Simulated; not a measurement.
# Y3Ag3Mg3, a composed functional: a self-consistent calculation at fixed positions

Program: an electronic-structure code (development build), plane waves with its own PAW datasets. The cell is a slab in vacuum. It was generated, and needn't be a real material.

## Input

Lengths are in Å, energies in eV and positions fractional. Keys for the starting density, mixing and convergence are left out.

```yaml
crystal:
  lattice:
    - [8.324077, 0.0, 0.0]
    - [1.261709, -8.309764, 0.0]
    - [0.0, 0.0, 18.51121058]
  atoms:
    - { symbol: "Y", position: [0.745002, 0.257976, 0.4979373] }
    - { symbol: "Y", position: [0.505182, 0.927374, 0.48210544] }
    - { symbol: "Y", position: [0.086766, 0.507415, 0.47360586] }
    - { symbol: Ag, position: [0.385877, 0.282507, 0.45918121] }
    - { symbol: Ag, position: [0.750831, 0.604132, 0.47140105] }
    - { symbol: Ag, position: [0.21131, 0.816371, 0.54081879] }
    - { symbol: Mg, position: [0.451772, 0.544478, 0.53544888] }
    - { symbol: Mg, position: [0.9001, 0.872811, 0.4913121] }
    - { symbol: Mg, position: [0.119195, 0.108228, 0.49727136] }
kpoints:
  mp_grid: { grid: [3, 2, 1], shift: [0.0, 0.5, 0.0] }
magnetization:
  spin_polarized: false
scf:
  occupations: { method: fermi_dirac, width: 0.0386 }
  lower_state_search: "off"
hamiltonian:
  pseudopotentials: { kind: paw }
  xc: { exchange: r2scan, correlation: pbesol }
efield:
  axis: 3
  dipole_correction: true
basis:
  ecutwfc: 500
```

## Result

- Free energy: -40213.8152 eV per cell, -4468.2017 eV per atom (its zero depends on the PAW datasets)
- Energy extrapolated to zero smearing: -40213.7800 eV per cell
- Valence electrons: 120
- k-points at the start of the run: 3
- Spin: not polarised

Electrons near each atom are the smooth valence density's integral over a sphere (radii in Å: Y 1.40, Ag 1.40, Mg 1.40). The spheres may overlap, only waves up to 11 Å⁻¹ are summed, and the values aren't ionic charges.

| Atom | Electrons |
|---|---|
| Y 1 | 8.71 |
| Y 2 | 8.70 |
| Y 3 | 8.74 |
| Ag 4 | 18.11 |
| Ag 5 | 18.13 |
| Ag 6 | 18.13 |
| Mg 7 | 8.88 |
| Mg 8 | 8.93 |
| Mg 9 | 8.93 |

Long-wave Fourier components of the smooth valence density, as the integral over the cell of the density times exp(-iG·r), in electrons:

| h k l | d, Å | Re | Im |
|---|---|---|---|
| 0 0 1 | 18.511 | -116 | -4.98 |
| 0 0 2 | 9.256 | 105 | 9.33 |
| 0 1 0 | 8.310 | -7.25 | 8.21 |
| 1 0 0 | 8.230 | -5.27 | -9.93 |
| 0 1 1 | 7.581 | 0.18 | -4.48 |
| 0 1 -1 | 7.581 | 13.3 | -11.4 |
| 1 0 1 | 7.520 | 9.55 | 10.9 |
| 1 0 -1 | 7.520 | -0.10 | 7.33 |
| 1 1 0 | 6.343 | 2.93 | -0.25 |
| 0 1 2 | 6.183 | 6.81 | 0.70 |
| 0 1 -2 | 6.183 | -17.5 | 13.6 |
| 0 0 3 | 6.170 | -89.1 | -12.6 |
| 1 0 2 | 6.150 | -12.3 | -9.96 |
| 1 0 -2 | 6.150 | 5.92 | -3.54 |

This state isn't known to be the ground state.
